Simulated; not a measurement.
# FeKCl3, r2SCAN: a self-consistent calculation at fixed positions

Program: an electronic-structure code (development build), plane waves with its own PAW datasets. The cell is a known structure type with other elements put in, at an estimated volume. It was generated, and needn't be a real material.

## Input

Lengths are in Å, energies in eV and positions fractional. Keys for the starting density, mixing and convergence are left out.

```yaml
crystal:
  lattice:
    - [4.765257, 0.0, 0.0]
    - [0.0, 4.765257, 0.0]
    - [0.0, 0.0, 4.765257]
  atoms:
    - { symbol: Fe, position: [0.0, 0.0, 0.0] }
    - { symbol: K, position: [0.5, 0.5, 0.5] }
    - { symbol: Cl, position: [0.5, 0.0, 0.0] }
    - { symbol: Cl, position: [0.0, 0.5, 0.0] }
    - { symbol: Cl, position: [0.0, 0.0, 0.5] }
kpoints:
  mp_grid: { grid: [4, 4, 4], shift: [0.0, 0.0, 0.0] }
magnetization:
  spin_polarized: false
scf:
  occupations: { method: fermi_dirac }
  lower_state_search: "off"
hamiltonian:
  pseudopotentials: { kind: paw }
  xc: r2scan
basis:
  ecutwfc: 500
```

## Result

- Free energy: -9284.8038 eV per cell, -1856.9608 eV per atom (its zero depends on the PAW datasets)
- Energy extrapolated to zero smearing: -9284.7891 eV per cell
- Valence electrons: 46
- k-points at the start of the run: 10
- Spin: not polarised

Electrons near each atom are the smooth valence density's integral over a sphere (radii in Å: Fe 1.40, K 1.40, Cl 1.28). The spheres may overlap, only waves up to 11 Å⁻¹ are summed, and the values aren't ionic charges.

| Atom | Electrons |
|---|---|
| Fe 1 | 15.45 |
| K 2 | 7.79 |
| Cl 3 | 6.29 |
| Cl 4 | 6.29 |
| Cl 5 | 6.29 |

Long-wave Fourier components of the smooth valence density, as the integral over the cell of the density times exp(-iG·r), in electrons:

| h k l | d, Å | Re | Im |
|---|---|---|---|
| 0 0 1 | 4.765 | 12.2 | 0.00 |
| 0 1 0 | 4.765 | 12.2 | 0.00 |
| 1 0 0 | 4.765 | 12.2 | 0.00 |
| 0 1 1 | 3.369 | 13.4 | 0.00 |
| 0 1 -1 | 3.369 | 13.4 | 0.00 |
| 1 0 1 | 3.369 | 13.4 | 0.00 |
| 1 0 -1 | 3.369 | 13.4 | 0.00 |
| 1 1 0 | 3.369 | 13.4 | 0.00 |
| 1 -1 0 | 3.369 | 13.4 | 0.00 |
| 1 1 1 | 2.751 | -3.02 | 0.00 |
| 1 1 -1 | 2.751 | -3.02 | 0.00 |
| 1 -1 1 | 2.751 | -3.02 | 0.00 |
| 1 -1 -1 | 2.751 | -3.02 | 0.00 |
| 0 0 2 | 2.383 | 20.6 | 0.00 |

This state isn't known to be the ground state. Spin polarisation was switched off, and a magnetic state may lie much lower.
